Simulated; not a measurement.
# Pb3C6Se6, a composed functional: a self-consistent calculation at fixed positions

Program: an electronic-structure code (development build), plane waves with its own PAW datasets. The cell is a known structure type with other elements put in, at an estimated volume. It was generated, and needn't be a real material.

## Input

Lengths are in Å, energies in eV and positions fractional. Keys for the starting density, mixing and convergence are left out.

```yaml
crystal:
  lattice:
    - [9.188516, 0.0, 0.0]
    - [-4.594253, 7.957487, 0.0]
    - [0.0, 0.0, 4.056489]
  atoms:
    - { symbol: Pb, position: [0.5, 0.5, 0.5] }
    - { symbol: Pb, position: [0.0, 0.5, 0.5] }
    - { symbol: Pb, position: [0.5, 0.0, 0.5] }
    - { symbol: C, position: [0.9108, 0.8216, 0.0] }
    - { symbol: C, position: [0.0892, 0.9108, 0.0] }
    - { symbol: C, position: [0.1784, 0.0892, 0.0] }
    - { symbol: C, position: [0.0892, 0.1784, 0.0] }
    - { symbol: C, position: [0.9108, 0.0892, 0.0] }
    - { symbol: C, position: [0.8216, 0.9108, 0.0] }
    - { symbol: Se, position: [0.79572, 0.59144, 0.0] }
    - { symbol: Se, position: [0.20428, 0.79572, 0.0] }
    - { symbol: Se, position: [0.40856, 0.20428, 0.0] }
    - { symbol: Se, position: [0.20428, 0.40856, 0.0] }
    - { symbol: Se, position: [0.79572, 0.20428, 0.0] }
    - { symbol: Se, position: [0.59144, 0.79572, 0.0] }
kpoints:
  mp_grid: { grid: [3, 3, 5], shift: [0.0, 0.0, 0.5] }
magnetization:
  spin_polarized: false
scf:
  occupations: { method: cold, width: 0.0461 }
  lower_state_search: "off"
hamiltonian:
  pseudopotentials: { kind: paw }
  xc: { exchange: r2scan, correlation: pbe }
basis:
  ecutwfc: 500
```

## Result

- Free energy: -70132.5718 eV per cell, -4675.5048 eV per atom (its zero depends on the PAW datasets)
- Energy extrapolated to zero smearing: -70132.5718 eV per cell
- Valence electrons: 162
- k-points at the start of the run: 9
- Spin: not polarised

Electrons near each atom are the smooth valence density's integral over a sphere (radii in Å: Pb 1.40, C 1.06, Se 1.40). The spheres may overlap, only waves up to 11 Å⁻¹ are summed, and the values aren't ionic charges.

| Atom | Electrons |
|---|---|
| Pb 1 | 11.86 |
| Pb 2 | 11.86 |
| Pb 3 | 11.86 |
| C 4 | 4.59 |
| C 5 | 4.59 |
| C 6 | 4.59 |
| C 7 | 4.59 |
| C 8 | 4.59 |
| C 9 | 4.59 |
| Se 10 | 15.39 |
| Se 11 | 15.39 |
| Se 12 | 15.39 |
| Se 13 | 15.39 |
| Se 14 | 15.39 |
| Se 15 | 15.39 |

Long-wave Fourier components of the smooth valence density, as its integral over the cell times exp(-iG·r), in electrons:

| h k l | d, Å | Re | Im |
|---|---|---|---|
| 0 1 0 | 7.957 | -5.04 | 0.00 |
| 1 0 0 | 7.957 | -5.04 | 0.00 |
| 1 -1 0 | 7.957 | -5.04 | 0.00 |
| 1 1 0 | 4.594 | -19.4 | 0.00 |
| 1 -2 0 | 4.594 | -19.4 | 0.00 |
| 2 -1 0 | 4.594 | -19.4 | 0.00 |
| 0 0 1 | 4.056 | 65.4 | 0.00 |
| 0 2 0 | 3.979 | -2.18 | 0.00 |
| 2 0 0 | 3.979 | -2.18 | 0.00 |
| 2 -2 0 | 3.979 | -2.18 | 0.00 |
| 0 1 1 | 3.614 | 13.6 | 0.00 |
| 0 1 -1 | 3.614 | 13.6 | 0.00 |
| 1 0 1 | 3.614 | 13.6 | 0.00 |
| 1 0 -1 | 3.614 | 13.6 | 0.00 |

This state isn't known to be the ground state.
